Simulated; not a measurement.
# Li4Sn2Zn2, PBE: a self-consistent calculation at fixed positions

Program: an electronic-structure code (development build), plane waves with its own PAW datasets. The cell is disordered. It was generated, and needn't be a real material.

## Input

Lengths are in Å, energies in eV and positions fractional. Keys for the starting density, mixing and convergence are left out.

```yaml
crystal:
  lattice:
    - [5.753536, 0.24285, -0.810321]
    - [-0.419173, 5.621905, -0.043958]
    - [-0.001651, -1.220294, 4.660499]
  atoms:
    - { symbol: Li, position: [0.151581, 0.53342, 0.790606] }
    - { symbol: Li, position: [0.529832, 0.424809, 0.552342] }
    - { symbol: Li, position: [0.053633, 0.696661, 0.321192] }
    - { symbol: Li, position: [0.763765, 0.823804, 0.911931] }
    - { symbol: Sn, position: [0.342453, 0.061471, 0.77121] }
    - { symbol: Sn, position: [0.865741, 0.112432, 0.577248] }
    - { symbol: Zn, position: [0.134531, 0.232281, 0.228305] }
    - { symbol: Zn, position: [0.448194, 0.892092, 0.244818] }
kpoints:
  mp_grid: { grid: [3, 4, 4], shift: [0.5, 0.0, 0.0] }
magnetization:
  spin_polarized: false
scf:
  occupations: { method: fermi_dirac, width: 0.065 }
  lower_state_search: "off"
hamiltonian:
  pseudopotentials: { kind: paw }
  xc: pbe
basis:
  ecutwfc: 420
```

## Result

- Free energy: -19504.9930 eV per cell, -2438.1241 eV per atom (its zero depends on the PAW datasets)
- Energy extrapolated to zero smearing: -19504.9717 eV per cell
- Valence electrons: 64
- k-points at the start of the run: 26
- Spin: not polarised

Electrons near each atom are the smooth valence density's integral over a sphere (radii in Å: Li 1.40, Sn 1.40, Zn 1.40). The spheres may overlap, only waves up to 11 Å⁻¹ are summed, and the values aren't ionic charges.

| Atom | Electrons |
|---|---|
| Li 1 | 2.73 |
| Li 2 | 2.67 |
| Li 3 | 2.81 |
| Li 4 | 2.72 |
| Sn 5 | 12.40 |
| Sn 6 | 12.38 |
| Zn 7 | 11.28 |
| Zn 8 | 11.29 |

Long-wave Fourier components of the smooth valence density, as its integral over the cell times exp(-iG·r), in electrons:

| h k l | d, Å | Re | Im |
|---|---|---|---|
| 1 0 0 | 5.738 | -0.10 | -12.4 |
| 0 1 0 | 5.429 | 24.6 | -11.9 |
| 0 0 1 | 4.592 | -7.04 | -2.35 |
| 1 -1 0 | 4.094 | -2.21 | 8.48 |
| 0 1 -1 | 4.087 | -6.95 | 3.20 |
| 1 0 -1 | 3.901 | 1.12 | -6.65 |
| 1 1 0 | 3.809 | -10.3 | -13.4 |
| 1 1 -1 | 3.476 | -2.97 | -9.65 |
| 1 0 1 | 3.336 | -9.38 | -7.19 |
| 1 -1 1 | 3.199 | 10.4 | -4.65 |
| 0 1 1 | 3.119 | 1.08 | 6.75 |
| 1 -1 -1 | 2.930 | -8.64 | -5.45 |
| 2 0 0 | 2.869 | 2.13 | 8.74 |
| 0 2 0 | 2.715 | 0.63 | -5.24 |

This state isn't known to be the ground state.
